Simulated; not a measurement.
# Mn2P2Rb2, a composed functional: a self-consistent calculation at fixed positions

Program: an electronic-structure code (development build), plane waves with its own PAW datasets. The cell is strained, with displaced atoms. It was generated, and needn't be a real material.

## Input

Lengths are in Å, energies in eV and positions fractional. Keys for the starting density, mixing and convergence are left out.

```yaml
crystal:
  lattice:
    - [4.244214, 0.05601, 0.050104]
    - [0.05601, 4.140961, 0.046715]
    - [0.093431, 0.087112, 7.962301]
  atoms:
    - { symbol: Mn, position: [0.996727, 0.021713, 0.979436], spin: 4.5 }
    - { symbol: Mn, position: [0.474457, 0.501606, 0.996052], spin: -4.5 }
    - { symbol: P, position: [0.993471, 0.539135, 0.182773] }
    - { symbol: P, position: [0.521648, 0.019643, 0.835249] }
    - { symbol: Rb, position: [0.040869, 0.524498, 0.674661] }
    - { symbol: Rb, position: [0.544552, 0.002926, 0.33504] }
kpoints:
  mp_grid: { grid: [4, 4, 3], shift: [0, 0, 0] }
magnetization:
  spin_polarized: true
scf:
  occupations: { method: fermi_dirac, width: 0.0319 }
hamiltonian:
  pseudopotentials: { kind: paw }
  xc:
    exchange: pbe
    correlation: pbe
    exx: { coeff: 0.232, omega: 0.164 }
basis:
  ecutwfc: 420
```

## Result

- Free energy: -15850.4519 eV per cell, -2641.7420 eV per atom (its zero depends on the PAW datasets)
- Energy extrapolated to zero smearing: -15850.4519 eV per cell
- Valence electrons: 58
- k-points at the start of the run: 26
- Spin: collinear
- Total spin moment of the cell: about 0.0 μB

Electrons near each atom are the smooth valence density's integral over a sphere (radii in Å: Mn 1.40, P 1.39, Rb 1.40). The spheres may overlap, only waves up to 11 Å⁻¹ are summed, and the values aren't ionic charges. The spin moments are the program's own, from other spheres that don't overlap.

| Atom | Electrons | Spin moment, μB |
|---|---|---|
| Mn 1 | 14.26 | 3.99 |
| Mn 2 | 14.24 | -4.04 |
| P 3 | 4.59 | 0.01 |
| P 4 | 4.83 | 0.00 |
| Rb 5 | 7.54 | 0.01 |
| Rb 6 | 7.54 | 0.00 |

Long-wave Fourier components of the smooth valence density, as the integral over the cell of the density times exp(-iG·r), in electrons:

| h k l | d, Å | Re | Im |
|---|---|---|---|
| 0 0 1 | 7.959 | 24.6 | 2.11 |
| 1 0 0 | 4.242 | 0.20 | -1.00 |
| 0 1 0 | 4.139 | 0.05 | -0.39 |
| 0 0 2 | 3.980 | 13.8 | 4.39 |
| 1 0 1 | 3.780 | 2.31 | 3.71 |
| 1 0 -1 | 3.708 | -2.15 | -6.71 |
| 0 1 1 | 3.705 | 0.09 | -4.82 |
| 0 1 -1 | 3.640 | -0.50 | 1.51 |
| 1 1 0 | 3.002 | 8.97 | 4.13 |
| 1 0 2 | 2.936 | -2.88 | -8.85 |
| 1 -1 0 | 2.924 | 8.68 | 4.28 |
| 0 1 2 | 2.900 | 1.66 | 9.73 |
| 1 0 -2 | 2.869 | 1.00 | 5.49 |
| 1 1 1 | 2.839 | 21.5 | 1.03 |

This state isn't known to be the ground state.
